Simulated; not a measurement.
# Co6S4Cs2, r2SCAN with spin-orbit coupling: a self-consistent calculation at fixed positions

Program: an electronic-structure code (development build), plane waves with its own PAW datasets. The cell is a known structure type with other elements put in, then strained and with its atoms displaced. It was generated, and needn't be a real material.

## Input

Lengths are in Å, energies in eV and positions fractional. Keys for the starting density, mixing and convergence are left out.

```yaml
crystal:
  lattice:
    - [0.006401, 3.952384, -0.066635]
    - [7.776599, -1.964209, 0.100305]
    - [3.36823, 0.132001, -7.499406]
  atoms:
    - { symbol: Co, position: [0.067074, 0.111788, 0.611755] }
    - { symbol: Co, position: [0.957695, 0.891444, 0.392722] }
    - { symbol: S, position: [0.166357, 0.370817, 0.313892] }
    - { symbol: S, position: [0.810453, 0.612823, 0.684133] }
    - { symbol: Co, position: [0.64579, 0.395549, 0.527655] }
    - { symbol: Co, position: [0.279329, 0.601839, 0.448145] }
    - { symbol: Cs, position: [0.132394, 0.285546, 0.95556] }
    - { symbol: Cs, position: [0.902706, 0.734314, 0.030918] }
    - { symbol: Co, position: [0.619713, 0.209889, 0.360418] }
    - { symbol: Co, position: [0.44441, 0.82869, 0.644222] }
    - { symbol: S, position: [0.491042, 0.040246, 0.764868] }
    - { symbol: S, position: [0.482646, 0.967196, 0.231045] }
kpoints:
  mp_grid: { grid: [5, 3, 3], shift: [0.5, 0.5, 0.5] }
magnetization:
  noncollinear: true
  spin_orbit: true
scf:
  occupations: { method: fermi_dirac }
hamiltonian:
  pseudopotentials: { kind: paw_fr }
  xc: r2scan
basis:
  ecutwfc: 500
```

## Result

- Free energy: -45748.1986 eV per cell, -3812.3499 eV per atom (its zero depends on the PAW datasets)
- Energy extrapolated to zero smearing: -45747.9262 eV per cell
- Valence electrons: 144
- k-points at the start of the run: 23
- Spin: spinor wavefunctions, with every site's spin moment under 0.01 μB

Electrons near each atom are the smooth valence density's integral over a sphere (radii in Å: Co 1.39, S 1.32, Cs 1.40). The spheres may overlap, only waves up to 11 Å⁻¹ are summed, and the values aren't ionic charges.

| Atom | Electrons |
|---|---|
| Co 1 | 16.63 |
| Co 2 | 16.50 |
| S 3 | 5.45 |
| S 4 | 5.31 |
| Co 5 | 16.49 |
| Co 6 | 16.33 |
| Cs 7 | 6.75 |
| Cs 8 | 6.74 |
| Co 9 | 16.70 |
| Co 10 | 16.44 |
| S 11 | 5.50 |
| S 12 | 5.39 |

Long-wave Fourier components of the smooth valence density, as its integral over the cell times exp(-iG·r), in electrons:

| h k l | d, Å | Re | Im |
|---|---|---|---|
| 0 0 1 | 7.525 | -64.9 | -1.13 |
| 0 1 0 | 7.124 | 11.0 | -2.35 |
| 0 1 1 | 6.686 | -5.89 | 6.44 |
| 0 1 -1 | 4.370 | 5.89 | -2.07 |
| 0 1 2 | 4.071 | -14.3 | -7.08 |
| 0 2 1 | 3.878 | -0.91 | 0.03 |
| 1 -1 0 | 3.818 | -2.33 | -2.39 |
| 1 0 0 | 3.796 | -5.64 | -0.98 |
| 0 0 2 | 3.763 | 19.3 | 4.11 |
| 1 0 1 | 3.597 | 15.2 | -3.94 |
| 0 2 0 | 3.562 | -8.09 | 5.56 |
| 1 -1 -1 | 3.513 | 8.93 | -1.90 |
| 0 2 2 | 3.343 | -1.90 | -1.69 |
| 1 -1 1 | 3.306 | -5.07 | 5.85 |

A later search on this cell and these settings reached a lower state, so the state above isn't the ground state.
